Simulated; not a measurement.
# Nb2P4S2BaZn2, PBE: a self-consistent calculation at fixed positions

Program: an electronic-structure code (development build), plane waves with its own PAW datasets. The cell is a stack of two films. It was generated, and needn't be a real material.

## Input

Lengths are in Å, energies in eV and positions fractional. Keys for the starting density, mixing and convergence are left out.

```yaml
crystal:
  lattice:
    - [6.708685, 0.343374, 0.166301]
    - [0.799708, -3.610525, 0.019324]
    - [0.206247, 0.01175, 8.585203]
  atoms:
    - { symbol: Nb, position: [0.300861, 0.050504, 0.284331] }
    - { symbol: Nb, position: [0.87818, 0.26313, 0.17736] }
    - { symbol: P, position: [0.167662, 0.619853, 0.098671] }
    - { symbol: P, position: [0.034371, 0.674113, 0.344981] }
    - { symbol: S, position: [0.590643, 0.925047, 0.101381] }
    - { symbol: S, position: [0.58821, 0.406447, 0.362875] }
    - { symbol: Ba, position: [0.150562, 0.223296, 0.722717] }
    - { symbol: P, position: [0.500108, 0.56077, 0.908174] }
    - { symbol: P, position: [0.818488, 0.905849, 0.543497] }
    - { symbol: Zn, position: [0.610735, 0.508732, 0.606108] }
    - { symbol: Zn, position: [0.692477, 0.954831, 0.857804] }
kpoints:
  mp_grid: { grid: [3, 5, 2], shift: [0.0, 0.0, 0.0] }
magnetization:
  spin_polarized: false
scf:
  occupations: { method: fermi_dirac }
  lower_state_search: "off"
hamiltonian:
  pseudopotentials: { kind: paw }
  xc: pbe
basis:
  ecutwfc: 420
```

## Result

- Free energy: -26519.7825 eV per cell, -2410.8893 eV per atom (its zero depends on the PAW datasets)
- Energy extrapolated to zero smearing: -26519.6624 eV per cell
- Valence electrons: 92
- k-points at the start of the run: 16
- Spin: not polarised

Electrons near each atom are the smooth valence density's integral over a sphere (radii in Å: Nb 1.40, P 1.39, S 1.32, Ba 1.40, Zn 1.40). The spheres may overlap, only waves up to 11 Å⁻¹ are summed, and the values aren't ionic charges.

| Atom | Electrons |
|---|---|
| Nb 1 | 11.42 |
| Nb 2 | 11.38 |
| P 3 | 4.75 |
| P 4 | 5.06 |
| S 5 | 5.63 |
| S 6 | 5.55 |
| Ba 7 | 7.39 |
| P 8 | 4.74 |
| P 9 | 4.69 |
| Zn 10 | 11.70 |
| Zn 11 | 11.76 |

Long-wave Fourier components of the smooth valence density, as its integral over the cell times exp(-iG·r), in electrons:

| h k l | d, Å | Re | Im |
|---|---|---|---|
| 0 0 1 | 8.578 | 0.78 | -7.87 |
| 1 0 0 | 6.619 | -8.20 | 12.9 |
| 1 0 1 | 5.366 | -8.05 | -5.75 |
| 1 0 -1 | 5.122 | 11.4 | 9.78 |
| 0 0 2 | 4.289 | -14.9 | -3.97 |
| 1 0 2 | 3.681 | -2.44 | 3.49 |
| 0 1 0 | 3.647 | 4.47 | -6.20 |
| 1 0 -2 | 3.523 | -8.79 | 12.7 |
| 1 1 0 | 3.445 | 0.17 | -8.01 |
| 0 1 1 | 3.357 | 3.96 | -2.27 |
| 0 1 -1 | 3.355 | 16.3 | 4.06 |
| 2 0 0 | 3.309 | -7.70 | -13.0 |
| 1 1 1 | 3.225 | -13.6 | 4.36 |
| 1 1 -1 | 3.168 | 0.35 | 8.42 |

This state isn't known to be the ground state.
